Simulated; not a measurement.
# Cr2O2Br2, a composed functional: a self-consistent calculation at fixed positions

Program: an electronic-structure code (development build), plane waves with its own PAW datasets. The cell matches entry 1534386 of the Crystallography Open Database, at 1.043 times its volume per atom.

## Input

Lengths are in Å, energies in eV and positions fractional. Keys for the starting density, mixing and convergence are left out.

```yaml
crystal:
  lattice:
    - [3.917474, 0.0, 0.0]
    - [0.0, 3.277576, 0.0]
    - [0.0, 0.0, 8.477889]
  atoms:
    - { symbol: Cr, position: [0.25, 0.25, 0.102], spin: 3.0 }
    - { symbol: Cr, position: [0.75, 0.75, 0.898], spin: 3.0 }
    - { symbol: O, position: [0.25, 0.75, 0.965] }
    - { symbol: O, position: [0.75, 0.25, 0.035] }
    - { symbol: Br, position: [0.25, 0.75, 0.32] }
    - { symbol: Br, position: [0.75, 0.25, 0.68] }
kpoints:
  mp_grid: { grid: [5, 6, 2], shift: [0, 0, 0] }
magnetization:
  spin_polarized: true
scf:
  occupations: { method: fermi_dirac }
hamiltonian:
  pseudopotentials: { kind: paw }
  xc: { exchange: pbe, correlation: pbe, exx: { coeff: 0.098 } }
basis:
  ecutwfc: 420
```

## Result

- Free energy: -13461.2056 eV per cell, -2243.5343 eV per atom (its zero depends on the PAW datasets)
- Energy extrapolated to zero smearing: -13461.2056 eV per cell
- Valence electrons: 54
- k-points at the start of the run: 24
- Spin: collinear
- Total spin moment of the cell: about 6.0 μB

Electrons near each atom are the smooth valence density's integral over a sphere (radii in Å: Cr 1.40, O 0.95, Br 1.40). The spheres may overlap, only waves up to 11 Å⁻¹ are summed, and the values aren't ionic charges. The spin moments are the program's own, from other spheres that don't overlap.

| Atom | Electrons | Spin moment, μB |
|---|---|---|
| Cr 1 | 13.64 | 2.47 |
| Cr 2 | 13.64 | 2.47 |
| O 3 | 5.74 | -0.01 |
| O 4 | 5.74 | -0.01 |
| Br 5 | 6.16 | -0.01 |
| Br 6 | 6.16 | -0.01 |

Long-wave Fourier components of the smooth valence density, as its integral over the cell times exp(-iG·r), in electrons:

| h k l | d, Å | Re | Im |
|---|---|---|---|
| 0 0 1 | 8.478 | 26.9 | 0.00 |
| 0 0 2 | 4.239 | 9.88 | 0.00 |
| 1 0 1 | 3.556 | -16.8 | 0.00 |
| 1 0 -1 | 3.556 | 16.8 | 0.00 |
| 0 1 1 | 3.057 | -7.78 | 0.00 |
| 0 1 -1 | 3.057 | 7.78 | 0.00 |
| 1 0 2 | 2.877 | -9.68 | 0.00 |
| 1 0 -2 | 2.877 | 9.68 | 0.00 |
| 0 0 3 | 2.826 | 5.58 | 0.00 |
| 0 1 2 | 2.593 | -22.7 | 0.00 |
| 0 1 -2 | 2.593 | 22.7 | 0.00 |
| 1 1 0 | 2.514 | -4.74 | 0.00 |
| 1 -1 0 | 2.514 | 4.74 | 0.00 |
| 1 1 1 | 2.410 | -6.73 | 0.00 |

This state isn't known to be the ground state.
